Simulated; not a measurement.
# Ta2V4, r2SCAN: a self-consistent calculation at fixed positions

Program: an electronic-structure code (development build), plane waves with its own PAW datasets. The cell is disordered. It was generated, and needn't be a real material.

## Input

Lengths are in Å, energies in eV and positions fractional. Keys for the starting density, mixing and convergence are left out.

```yaml
crystal:
  lattice:
    - [4.641814, -0.529074, -0.989363]
    - [-1.10537, 4.169955, -0.58795]
    - [0.094958, 0.054832, 4.920847]
  atoms:
    - { symbol: Ta, position: [0.622225, 0.557149, 0.786076] }
    - { symbol: Ta, position: [0.339903, 0.446343, 0.22466] }
    - { symbol: V, position: [0.03879, 0.321208, 0.609637] }
    - { symbol: V, position: [0.988491, 0.769107, 0.359313] }
    - { symbol: V, position: [0.20279, 0.856933, 0.944552] }
    - { symbol: V, position: [0.756119, 0.181312, 0.108123] }
  symmetry: { detect: false, time_reversal: true }
kpoints:
  mp_grid: { grid: [4, 5, 4], shift: [0.0, 0.0, 0.0] }
magnetization:
  spin_polarized: true
scf:
  occupations: { method: tetrahedron }
  lower_state_search: "off"
hamiltonian:
  pseudopotentials: { kind: paw }
  xc: r2scan
basis:
  ecutwfc: 500
```

## Result

- Free energy: -31553.0580 eV per cell, -5258.8430 eV per atom (its zero depends on the PAW datasets)
- Valence electrons: 78
- k-points at the start of the run: 42
- Spin: collinear
- Total spin moment of the cell: about -0.3 μB

Electrons near each atom are the smooth valence density's integral over a sphere (radii in Å: Ta 1.40, V 1.40). The spheres may overlap, only waves up to 11 Å⁻¹ are summed, and the values aren't ionic charges. The spin moments are the program's own, from other spheres that don't overlap.

| Atom | Electrons | Spin moment, μB |
|---|---|---|
| Ta 1 | 11.48 | 0.00 |
| Ta 2 | 11.61 | 0.02 |
| V 3 | 12.68 | -0.20 |
| V 4 | 12.58 | -0.60 |
| V 5 | 12.72 | 0.15 |
| V 6 | 12.68 | 0.34 |

Long-wave Fourier components of the smooth valence density, as its integral over the cell times exp(-iG·r), in electrons:

| h k l | d, Å | Re | Im |
|---|---|---|---|
| 0 0 1 | 4.730 | 7.11 | -4.70 |
| 1 0 0 | 4.377 | 12.3 | -2.76 |
| 0 1 0 | 4.030 | -9.22 | -0.18 |
| 1 0 -1 | 3.700 | -11.1 | 2.58 |
| 1 -1 0 | 3.699 | -0.20 | -1.76 |
| 0 1 -1 | 3.436 | 8.51 | 4.80 |
| 1 -1 -1 | 2.942 | -7.33 | -6.12 |
| 1 -1 1 | 2.886 | -7.90 | -3.06 |
| 1 0 1 | 2.877 | -10.3 | -1.43 |
| 0 1 1 | 2.797 | 6.97 | -2.24 |
| 1 1 -1 | 2.550 | -5.67 | 3.21 |
| 1 1 0 | 2.544 | 12.5 | 2.24 |
| 0 0 2 | 2.365 | -2.04 | -1.75 |
| 1 0 -2 | 2.336 | 0.72 | -3.62 |

This state isn't known to be the ground state.
